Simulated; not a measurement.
# NiF3, PBE +U: a self-consistent calculation at fixed positions

Program: an electronic-structure code (development build), plane waves with its own PAW datasets. The cell is a known structure type with other elements put in, at an estimated volume. It was generated, and needn't be a real material.

## Input

Lengths are in Å, energies in eV and positions fractional. Keys for the starting density, mixing and convergence are left out.

```yaml
crystal:
  lattice:
    - [3.80669651, 0.0, 0.0]
    - [0.0, 3.80669651, 0.0]
    - [0.0, 0.0, 3.80669651]
  atoms:
    - { symbol: Ni, position: [0.0, 0.0, 0.0], spin: 3.0 }
    - { symbol: F, position: [0.5, 0.0, 0.0] }
    - { symbol: F, position: [0.0, 0.5, 0.0] }
    - { symbol: F, position: [0.0, 0.0, 0.5] }
kpoints:
  mp_grid: { grid: [5, 5, 5], shift: [0.0, 0.0, 0.0] }
magnetization:
  spin_polarized: true
scf:
  occupations: { method: fermi_dirac, width: 0.0177 }
hamiltonian:
  pseudopotentials: { kind: paw }
  xc: pbe
  hubbard:
    projectors: all-electron-ortho-atomic
    sites: [{ species: Ni, l: d, u_eff: 2.42 }]
basis:
  ecutwfc: 420
```

## Result

- Free energy: -8261.4918 eV per cell, -2065.3729 eV per atom (its zero depends on the PAW datasets)
- Energy extrapolated to zero smearing: -8261.4914 eV per cell
- Valence electrons: 39
- k-points at the start of the run: 10
- Spin: collinear
- Total spin moment of the cell: about 1.0 μB

Electrons near each atom are the smooth valence density's integral over a sphere (radii in Å: Ni 1.38, F 0.96). The spheres may overlap, only waves up to 11 Å⁻¹ are summed, and the values aren't ionic charges. The spin moments are the program's own, from other spheres that don't overlap.

| Atom | Electrons | Spin moment, μB |
|---|---|---|
| Ni 1 | 18.12 | 1.10 |
| F 2 | 6.67 | -0.05 |
| F 3 | 6.67 | -0.05 |
| F 4 | 6.67 | -0.05 |

Eigenvalues of the Hubbard occupation matrices (spin up; spin down):

- Ni 1 3d: 0.79 0.79 1.00 1.00 1.00; 0.22 0.22 1.00 1.00 1.00

Long-wave Fourier components of the smooth valence density, as the integral over the cell of the density times exp(-iG·r), in electrons:

| h k l | d, Å | Re | Im |
|---|---|---|---|
| 0 0 1 | 3.807 | 20.5 | 0.00 |
| 0 1 0 | 3.807 | 20.5 | 0.00 |
| 1 0 0 | 3.807 | 20.5 | 0.00 |
| 0 1 1 | 2.692 | 7.44 | 0.00 |
| 0 1 -1 | 2.692 | 7.44 | 0.00 |
| 1 0 1 | 2.692 | 7.44 | 0.00 |
| 1 0 -1 | 2.692 | 7.44 | 0.00 |
| 1 1 0 | 2.692 | 7.44 | 0.00 |
| 1 -1 0 | 2.692 | 7.44 | 0.00 |
| 1 1 1 | 2.198 | -1.87 | 0.00 |
| 1 1 -1 | 2.198 | -1.87 | 0.00 |
| 1 -1 1 | 2.198 | -1.87 | 0.00 |
| 1 -1 -1 | 2.198 | -1.87 | 0.00 |
| 0 0 2 | 1.903 | 21.2 | 0.00 |

This state isn't known to be the ground state.
